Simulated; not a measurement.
# B6Cr2Th, r2SCAN: a self-consistent calculation at fixed positions

Program: an electronic-structure code (development build), plane waves with its own PAW datasets. The cell is strained, with displaced atoms. It was generated, and needn't be a real material.

## Input

Lengths are in Å, energies in eV and positions fractional. Keys for the starting density, mixing and convergence are left out.

```yaml
crystal:
  lattice:
    - [-1.569464, 3.279278, 4.157044]
    - [3.142558, 0.002077, -0.000266]
    - [1.573799, 3.280108, -4.156061]
  atoms:
    - { symbol: B, position: [0.541922, 0.29907, 0.924827] }
    - { symbol: B, position: [0.073396, 0.316132, 0.453853] }
    - { symbol: B, position: [0.459542, 0.697547, 0.076776] }
    - { symbol: B, position: [0.929218, 0.680566, 0.542742] }
    - { symbol: Cr, position: [0.338381, 0.836444, 0.666533] }
    - { symbol: Cr, position: [0.634932, 0.159215, 0.318134] }
    - { symbol: Th, position: [0.990671, 0.976734, 0.008222] }
    - { symbol: B, position: [0.633775, 0.49208, 0.640157] }
    - { symbol: B, position: [0.34233, 0.471164, 0.354847] }
kpoints:
  mp_grid: { grid: [4, 6, 4], shift: [0.5, 0.0, 0.5] }
magnetization:
  spin_polarized: false
scf:
  occupations: { method: gaussian, width: 0.053 }
  lower_state_search: "off"
hamiltonian:
  pseudopotentials: { kind: paw }
  xc: r2scan
basis:
  ecutwfc: 500
```

## Result

- Free energy: -20953.6608 eV per cell, -2328.1845 eV per atom (its zero depends on the PAW datasets)
- Energy extrapolated to zero smearing: -20953.6586 eV per cell
- Valence electrons: 58
- k-points at the start of the run: 48
- Spin: not polarised

Electrons near each atom are the smooth valence density's integral over a sphere (radii in Å: B 1.15, Cr 1.40, Th 1.40). The spheres may overlap, only waves up to 11 Å⁻¹ are summed, and the values aren't ionic charges.

| Atom | Electrons |
|---|---|
| B 1 | 3.44 |
| B 2 | 3.38 |
| B 3 | 3.42 |
| B 4 | 3.24 |
| Cr 5 | 14.28 |
| Cr 6 | 14.29 |
| Th 7 | 8.76 |
| B 8 | 3.37 |
| B 9 | 3.50 |

Long-wave Fourier components of the smooth valence density, as the integral over the cell of the density times exp(-iG·r), in electrons:

| h k l | d, Å | Re | Im |
|---|---|---|---|
| 1 0 0 | 5.150 | -9.52 | -0.97 |
| 0 0 1 | 5.149 | -6.29 | -1.07 |
| 1 0 -1 | 4.156 | -5.43 | 0.68 |
| 1 0 1 | 3.280 | 17.0 | 2.60 |
| 1 -1 -1 | 2.940 | 8.74 | 0.27 |
| 0 1 0 | 2.939 | 8.63 | 0.30 |
| 0 1 1 | 2.836 | -12.5 | -0.58 |
| 1 -1 0 | 2.833 | -12.9 | -1.65 |
| 2 0 0 | 2.575 | 0.44 | -0.68 |
| 0 0 2 | 2.574 | -4.59 | -1.22 |
| 2 0 -1 | 2.553 | 17.8 | 2.24 |
| 1 0 -2 | 2.552 | 18.0 | 0.09 |
| 1 -1 -2 | 2.342 | 10.5 | -0.29 |
| 1 1 0 | 2.342 | 8.09 | 1.16 |

This state isn't known to be the ground state. Spin polarisation was switched off, and a magnetic state may lie much lower.
